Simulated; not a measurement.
# Se2NdRb, a composed functional: a self-consistent calculation at fixed positions

Program: an electronic-structure code (development build), plane waves with its own PAW datasets. The cell is strained, with displaced atoms. It was generated, and needn't be a real material.

## Input

Lengths are in Å, energies in eV and positions fractional. Keys for the starting density, mixing and convergence are left out.

```yaml
crystal:
  lattice:
    - [2.155573, 3.821947, 0.001905]
    - [-2.177918, 3.834847, 0.016707]
    - [-0.019568, -2.532653, 7.904248]
  atoms:
    - { symbol: Se, position: [0.218161, 0.231352, 0.68496] }
    - { symbol: Se, position: [0.763549, 0.702858, 0.293542] }
    - { symbol: Nd, position: [0.490783, 0.519159, 0.499021] }
    - { symbol: Rb, position: [0.984936, 0.943917, 0.012871] }
kpoints:
  mp_grid: { grid: [5, 5, 3], shift: [0.5, 0.0, 0.0] }
magnetization:
  spin_polarized: false
scf:
  occupations: { method: gaussian, width: 0.1433 }
  lower_state_search: "off"
hamiltonian:
  pseudopotentials: { kind: paw }
  xc: { exchange: rpbe, correlation: lyp }
basis:
  ecutwfc: 420
```

## Result

- Free energy: -21563.4041 eV per cell, -5390.8510 eV per atom (its zero depends on the PAW datasets)
- Energy extrapolated to zero smearing: -21563.2988 eV per cell
- Valence electrons: 55
- k-points at the start of the run: 38
- Spin: not polarised

Electrons near each atom are the smooth valence density's integral over a sphere (radii in Å: Se 1.40, Nd 1.40, Rb 1.40). The spheres may overlap, only waves up to 11 Å⁻¹ are summed, and the values aren't ionic charges.

| Atom | Electrons |
|---|---|
| Se 1 | 15.14 |
| Se 2 | 15.14 |
| Nd 3 | 11.49 |
| Rb 4 | 7.47 |

Long-wave Fourier components of the smooth valence density, as its integral over the cell times exp(-iG·r), in electrons:

| h k l | d, Å | Re | Im |
|---|---|---|---|
| 0 0 1 | 7.910 | -14.6 | -1.40 |
| 0 0 2 | 3.955 | -5.58 | -3.46 |
| 1 1 -1 | 3.777 | 3.34 | 4.66 |
| 0 1 0 | 3.739 | -5.39 | 2.38 |
| 1 0 0 | 3.713 | 0.61 | 0.24 |
| 1 1 0 | 3.649 | -11.0 | -4.71 |
| 0 1 -1 | 3.594 | -9.44 | -1.96 |
| 1 0 -1 | 3.590 | -11.0 | 1.54 |
| 1 1 -2 | 3.210 | 29.2 | 4.45 |
| 0 1 1 | 3.200 | 32.8 | 6.44 |
| 1 0 1 | 3.172 | 31.5 | 3.04 |
| 1 1 1 | 2.987 | 5.28 | 4.64 |
| 1 0 -2 | 2.953 | 8.63 | -0.13 |
| 0 1 -2 | 2.945 | 12.2 | 3.96 |

This state isn't known to be the ground state.
